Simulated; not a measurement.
# BiSe4Cd3, PBEsol with spin-orbit coupling: a self-consistent calculation at fixed positions

Program: an electronic-structure code (development build), plane waves with its own PAW datasets. The cell is a known structure type with other elements put in, then strained and with its atoms displaced. It was generated, and needn't be a real material.

## Input

Lengths are in Å, energies in eV and positions fractional. Keys for the starting density, mixing and convergence are left out.

```yaml
crystal:
  lattice:
    - [-3.827125, 4.081349, 4.03548]
    - [3.741713, -3.867081, 3.735801]
    - [3.746192, 3.786148, -3.821212]
  atoms:
    - { symbol: Bi, position: [0.018117, 0.99722, 0.029306] }
    - { symbol: Se, position: [0.366448, 0.40171, 0.332676] }
    - { symbol: Se, position: [0.582484, 0.989136, 0.006584] }
    - { symbol: Se, position: [0.008967, 0.953615, 0.615374] }
    - { symbol: Se, position: [0.014269, 0.612823, 0.019665] }
    - { symbol: Cd, position: [0.000846, 0.473656, 0.469141] }
    - { symbol: Cd, position: [0.527323, 0.029923, 0.505637] }
    - { symbol: Cd, position: [0.500301, 0.501507, 0.995306] }
kpoints:
  mp_grid: { grid: [3, 4, 4], shift: [0.5, 0.0, 0.5] }
magnetization:
  noncollinear: true
  spin_orbit: true
scf:
  occupations: { method: fermi_dirac }
hamiltonian:
  pseudopotentials: { kind: paw_fr }
  xc: pbesol
basis:
  ecutwfc: 420
```

## Result

- Free energy: -58539.1381 eV per cell, -7317.3923 eV per atom (its zero depends on the PAW datasets)
- Energy extrapolated to zero smearing: -58539.0714 eV per cell
- Valence electrons: 139
- k-points at the start of the run: 24
- Spin: spinor wavefunctions, with every site's spin moment under 0.01 μB

Electrons near each atom are the smooth valence density's integral over a sphere (radii in Å: Bi 1.40, Se 1.40, Cd 1.40). The spheres may overlap, only waves up to 11 Å⁻¹ are summed, and the values aren't ionic charges.

| Atom | Electrons |
|---|---|
| Bi 1 | 13.04 |
| Se 2 | 14.99 |
| Se 3 | 14.74 |
| Se 4 | 14.86 |
| Se 5 | 14.91 |
| Cd 6 | 18.49 |
| Cd 7 | 18.48 |
| Cd 8 | 18.49 |

Long-wave Fourier components of the smooth valence density, as its integral over the cell times exp(-iG·r), in electrons:

| h k l | d, Å | Re | Im |
|---|---|---|---|
| 1 0 0 | 5.678 | 1.20 | -3.99 |
| 1 -1 0 | 5.475 | -1.59 | -0.85 |
| 1 0 -1 | 5.447 | -1.03 | -2.29 |
| 0 1 -1 | 5.377 | 2.03 | -3.33 |
| 0 0 1 | 5.366 | 5.09 | -9.52 |
| 0 1 0 | 5.331 | -0.17 | 0.29 |
| 1 -1 1 | 3.929 | 25.2 | -1.98 |
| 1 1 -1 | 3.881 | 15.4 | -7.64 |
| 1 -1 -1 | 3.743 | 14.8 | -1.89 |
| 2 -1 0 | 3.269 | -5.62 | -32.4 |
| 2 0 -1 | 3.249 | -5.69 | -17.2 |
| 1 0 1 | 3.198 | -16.1 | 14.0 |
| 1 1 0 | 3.177 | -10.4 | 28.6 |
| 2 -1 -1 | 3.170 | -9.36 | -23.7 |

This state isn't known to be the ground state.
